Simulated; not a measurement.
# Co2Sn6Ge, PBE: a self-consistent calculation at fixed positions

Program: an electronic-structure code (development build), plane waves with its own PAW datasets. The cell is a crystal's, with a point defect. It was generated, and needn't be a real material.

## Input

Lengths are in Å, energies in eV and positions fractional. Keys for the starting density, mixing and convergence are left out.

```yaml
crystal:
  lattice:
    - [4.531929, -0.071901, -4.571649]
    - [-0.042803, 4.521044, 0.029098]
    - [4.465837, -0.013705, 4.505558]
  atoms:
    - { symbol: Co, position: [0.009533, 0.984437, 0.960465] }
    - { symbol: Co, position: [0.505379, 0.014666, 0.470132] }
    - { symbol: Sn, position: [0.222567, 0.472593, 0.742447] }
    - { symbol: Sn, position: [0.749241, 0.46313, 0.248496] }
    - { symbol: Sn, position: [0.009874, 0.034568, 0.531259] }
    - { symbol: Sn, position: [0.50639, 0.988882, 0.993295] }
    - { symbol: Sn, position: [0.242158, 0.508738, 0.246569] }
    - { symbol: Sn, position: [0.757941, 0.50963, 0.748664] }
    - { symbol: Ge, position: [0.509291, 0.494599, 0.978687] }
kpoints:
  mp_grid: { grid: [3, 4, 3], shift: [0.5, 0.5, 0.0] }
magnetization:
  spin_polarized: false
scf:
  occupations: { method: fermi_dirac }
  lower_state_search: "off"
hamiltonian:
  pseudopotentials: { kind: paw }
  xc: pbe
basis:
  ecutwfc: 420
```

## Result

- Free energy: -50680.2861 eV per cell, -5631.1429 eV per atom (its zero depends on the PAW datasets)
- Energy extrapolated to zero smearing: -50680.1216 eV per cell
- Valence electrons: 132
- k-points at the start of the run: 18
- Spin: not polarised

Electrons near each atom are the smooth valence density's integral over a sphere (radii in Å: Co 1.39, Sn 1.40, Ge 1.40). The spheres may overlap, only waves up to 11 Å⁻¹ are summed, and the values aren't ionic charges.

| Atom | Electrons |
|---|---|
| Co 1 | 16.23 |
| Co 2 | 16.13 |
| Sn 3 | 12.44 |
| Sn 4 | 12.39 |
| Sn 5 | 12.27 |
| Sn 6 | 12.66 |
| Sn 7 | 12.33 |
| Sn 8 | 12.53 |
| Ge 9 | 14.55 |

Long-wave Fourier components of the smooth valence density, as its integral over the cell times exp(-iG·r), in electrons:

| h k l | d, Å | Re | Im |
|---|---|---|---|
| 1 0 0 | 6.436 | -9.47 | 0.24 |
| 0 0 1 | 6.343 | 12.3 | 5.48 |
| 1 0 -1 | 4.538 | -4.14 | -7.71 |
| 0 1 0 | 4.520 | -3.37 | -4.91 |
| 1 0 1 | 4.498 | -3.69 | 9.03 |
| 1 -1 0 | 3.739 | 7.58 | -1.28 |
| 0 1 -1 | 3.689 | -9.50 | 3.46 |
| 0 1 1 | 3.674 | -11.0 | 6.41 |
| 1 1 0 | 3.660 | 8.54 | -1.12 |
| 1 -1 -1 | 3.223 | 17.9 | -14.0 |
| 1 -1 1 | 3.219 | 18.7 | 8.47 |
| 2 0 0 | 3.218 | 19.3 | -8.39 |
| 1 1 -1 | 3.183 | 17.4 | -1.91 |
| 0 0 2 | 3.172 | 15.4 | 9.70 |

This state isn't known to be the ground state.
